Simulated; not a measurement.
# Al16N15, r2SCAN: a self-consistent calculation at fixed positions

Program: an electronic-structure code (development build), plane waves with its own PAW datasets. The cell is a crystal's, with a point defect. It was generated, and needn't be a real material.

## Input

Lengths are in Å, energies in eV and positions fractional. Keys for the starting density, mixing and convergence are left out.

```yaml
crystal:
  lattice:
    - [-4.40546985, 4.40546985, 4.40546985]
    - [4.40546985, -4.40546985, 4.40546985]
    - [4.40546985, 4.40546985, -4.40546985]
  atoms:
    - { symbol: Al, position: [0.0, 0.0, 0.001304652], spin: 0.25 }
    - { symbol: Al, position: [0.0, 0.251304652, 0.75], spin: 0.25 }
    - { symbol: Al, position: [0.0, 0.5, 0.5] }
    - { symbol: Al, position: [0.0, 0.75, 0.25] }
    - { symbol: Al, position: [0.251304652, 0.0, 0.75], spin: 0.25 }
    - { symbol: Al, position: [0.25, 0.25, 0.5] }
    - { symbol: Al, position: [0.25, 0.5, 0.25] }
    - { symbol: Al, position: [0.25, 0.75, 0.0] }
    - { symbol: Al, position: [0.5, 0.0, 0.5] }
    - { symbol: Al, position: [0.5, 0.25, 0.25] }
    - { symbol: Al, position: [0.5, 0.5, 0.0] }
    - { symbol: Al, position: [0.5, 0.75, 0.75] }
    - { symbol: Al, position: [0.75, 0.0, 0.25] }
    - { symbol: Al, position: [0.75, 0.25, 0.0] }
    - { symbol: Al, position: [0.75, 0.5, 0.75] }
    - { symbol: Al, position: [0.748695348, 0.748695348, 0.498695348], spin: 0.25 }
    - { symbol: "N", position: [0.25, 0.25, 0.25] }
    - { symbol: "N", position: [0.25, 0.5, 0.0] }
    - { symbol: "N", position: [0.25, 0.75, 0.75] }
    - { symbol: "N", position: [0.25, 0.0, 0.5] }
    - { symbol: "N", position: [0.5, 0.25, 0.0] }
    - { symbol: "N", position: [0.5, 0.5, 0.75] }
    - { symbol: "N", position: [0.5, 0.75, 0.5] }
    - { symbol: "N", position: [0.5, 0.0, 0.25] }
    - { symbol: "N", position: [0.75, 0.25, 0.75] }
    - { symbol: "N", position: [0.75, 0.5, 0.5] }
    - { symbol: "N", position: [0.75, 0.75, 0.25] }
    - { symbol: "N", position: [0.75, 0.0, 0.0] }
    - { symbol: "N", position: [0.0, 0.25, 0.5] }
    - { symbol: "N", position: [0.0, 0.5, 0.25] }
    - { symbol: "N", position: [0.0, 0.75, 0.0] }
kpoints:
  mp_grid: { grid: [3, 3, 3], shift: [0.0, 0.0, 0.0] }
magnetization:
  spin_polarized: true
scf:
  occupations: { method: fermi_dirac }
hamiltonian:
  pseudopotentials: { kind: paw }
  xc: r2scan
basis:
  ecutwfc: 500
```

## Result

- Free energy: -14463.5449 eV per cell, -466.5660 eV per atom (its zero depends on the PAW datasets)
- Energy extrapolated to zero smearing: -14463.4618 eV per cell
- Valence electrons: 123
- k-points at the start of the run: 4
- Spin: collinear
- Total spin moment of the cell: about 0.9 μB

Electrons near each atom are the smooth valence density's integral over a sphere (radii in Å: Al 1.40, N 1.02). The spheres may overlap, only waves up to 11 Å⁻¹ are summed, and the values aren't ionic charges. The spin moments are the program's own, from other spheres that don't overlap.

| Atom | Electrons | Spin moment, μB |
|---|---|---|
| Al 1 | 2.95 | 0.01 |
| Al 2 | 2.95 | 0.01 |
| Al 3 | 3.32 | 0.00 |
| Al 4 | 3.32 | 0.00 |
| Al 5 | 2.95 | 0.01 |
| Al 6 | 3.32 | 0.00 |
| Al 7 | 3.32 | 0.00 |
| Al 8 | 3.32 | 0.00 |
| Al 9 | 3.32 | 0.00 |
| Al 10 | 3.32 | 0.00 |
| Al 11 | 3.32 | 0.00 |
| Al 12 | 3.32 | 0.00 |
| Al 13 | 3.32 | 0.00 |
| Al 14 | 3.32 | 0.00 |
| Al 15 | 3.32 | 0.00 |
| Al 16 | 2.95 | 0.01 |
| N 17 | 5.17 | 0.01 |
| N 18 | 5.17 | 0.01 |
| N 19 | 5.17 | 0.01 |
| N 20 | 5.17 | 0.01 |
| N 21 | 5.17 | 0.01 |
| N 22 | 5.18 | 0.01 |
| N 23 | 5.17 | 0.01 |
| N 24 | 5.18 | 0.01 |
| N 25 | 5.17 | 0.01 |
| N 26 | 5.17 | 0.01 |
| N 27 | 5.17 | 0.01 |
| N 28 | 5.17 | 0.01 |
| N 29 | 5.17 | 0.01 |
| N 30 | 5.18 | 0.01 |
| N 31 | 5.17 | 0.01 |

Long-wave Fourier components of the smooth valence density, as its integral over the cell times exp(-iG·r), in electrons:

| h k l | d, Å | Re | Im |
|---|---|---|---|
| 0 0 1 | 6.230 | 0.00 | -4.67 |
| 0 1 0 | 6.230 | -4.67 | 0.00 |
| 0 1 -1 | 6.230 | 0.00 | 4.67 |
| 1 0 0 | 6.230 | -4.67 | 0.00 |
| 1 0 -1 | 6.230 | 0.00 | 4.67 |
| 1 -1 0 | 6.230 | -4.67 | 0.00 |
| 1 1 -1 | 4.405 | 0.00 | 4.26 |
| 1 -1 1 | 4.405 | 0.00 | -4.26 |
| 1 -1 -1 | 4.405 | 0.00 | 4.26 |
| 0 1 1 | 3.597 | -0.01 | -3.97 |
| 0 1 -2 | 3.597 | 3.97 | -0.01 |
| 1 0 1 | 3.597 | -0.01 | -3.97 |
| 1 0 -2 | 3.597 | 3.97 | -0.01 |
| 1 -2 0 | 3.597 | -3.97 | 0.01 |

This state isn't known to be the ground state.
